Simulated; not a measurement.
# Cs2LiVF6, PBE +U: a self-consistent calculation at fixed positions

Program: an electronic-structure code (development build), plane waves with its own PAW datasets. The cell is a known structure type with other elements put in, at an estimated volume. It was generated, and needn't be a real material.

## Input

Lengths are in Å, energies in eV and positions fractional. Keys for the starting density, mixing and convergence are left out.

```yaml
crystal:
  lattice:
    - [0.0, 4.17123415, 4.17123415]
    - [4.17123415, 0.0, 4.17123415]
    - [4.17123415, 4.17123415, 0.0]
  symmetry: { detect: false, time_reversal: true }
  atoms:
    - { symbol: Cs, position: [0.25, 0.25, 0.25] }
    - { symbol: Cs, position: [0.75, 0.75, 0.75] }
    - { symbol: Li, position: [0.5, 0.5, 0.5] }
    - { symbol: V, position: [0.0, 0.0, 0.0], spin: 2.0 }
    - { symbol: F, position: [0.77, 0.23, 0.23] }
    - { symbol: F, position: [0.23, 0.77, 0.23] }
    - { symbol: F, position: [0.23, 0.77, 0.77] }
    - { symbol: F, position: [0.77, 0.23, 0.77] }
    - { symbol: F, position: [0.23, 0.23, 0.77] }
    - { symbol: F, position: [0.77, 0.77, 0.23] }
kpoints:
  mp_grid: { grid: [4, 4, 4], shift: [0.0, 0.0, 0.0] }
magnetization:
  spin_polarized: true
scf:
  occupations: { method: fermi_dirac, width: 0.1262 }
  lower_state_search: "off"
hamiltonian:
  pseudopotentials: { kind: paw }
  xc: pbe
  hubbard:
    projectors: all-electron-ortho-atomic
    sites: [{ l: d, u_eff: 4.71, site: 3 }]
basis:
  ecutwfc: 420
```

## Result

- Free energy: -19317.8643 eV per cell, -1931.7864 eV per atom (its zero depends on the PAW datasets)
- Energy extrapolated to zero smearing: -19317.8643 eV per cell
- Valence electrons: 76
- k-points at the start of the run: 36
- Spin: collinear
- Total spin moment of the cell: about 2.0 μB

Electrons near each atom are the smooth valence density's integral over a sphere (radii in Å: Cs 1.40, Li 1.40, V 1.40, F 0.96). The spheres may overlap, only waves up to 11 Å⁻¹ are summed, and the values aren't ionic charges. The spin moments are the program's own, from other spheres that don't overlap.

| Atom | Electrons | Spin moment, μB |
|---|---|---|
| Cs 1 | 6.76 | 0.00 |
| Cs 2 | 6.76 | 0.00 |
| Li 3 | 2.57 | 0.00 |
| V 4 | 13.14 | 1.51 |
| F 5 | 6.75 | 0.01 |
| F 6 | 6.75 | 0.01 |
| F 7 | 6.75 | 0.01 |
| F 8 | 6.75 | 0.01 |
| F 9 | 6.75 | 0.01 |
| F 10 | 6.75 | 0.01 |

Eigenvalues of the Hubbard occupation matrices (spin up; spin down):

- V 4 3d: 0.11 0.20 0.20 0.99 0.99; 0.07 0.07 0.09 0.18 0.18

Long-wave Fourier components of the smooth valence density, as its integral over the cell times exp(-iG·r), in electrons:

| h k l | d, Å | Re | Im |
|---|---|---|---|
| 0 0 1 | 4.816 | 13.0 | 0.00 |
| 0 1 0 | 4.816 | 13.0 | 0.00 |
| 1 0 0 | 4.816 | 13.0 | 0.00 |
| 1 1 1 | 4.816 | 13.0 | 0.00 |
| 0 1 1 | 4.171 | 14.8 | 0.00 |
| 1 0 1 | 4.171 | 14.8 | 0.00 |
| 1 1 0 | 4.171 | 14.8 | 0.00 |
| 0 1 -1 | 2.950 | 5.45 | 0.00 |
| 1 0 -1 | 2.950 | 5.36 | 0.00 |
| 1 1 2 | 2.950 | 5.36 | 0.00 |
| 1 2 1 | 2.950 | 5.45 | 0.00 |
| 1 -1 0 | 2.950 | 5.45 | 0.00 |
| 2 1 1 | 2.950 | 5.36 | 0.00 |
| 0 1 2 | 2.515 | 4.29 | 0.00 |

This state isn't known to be the ground state.
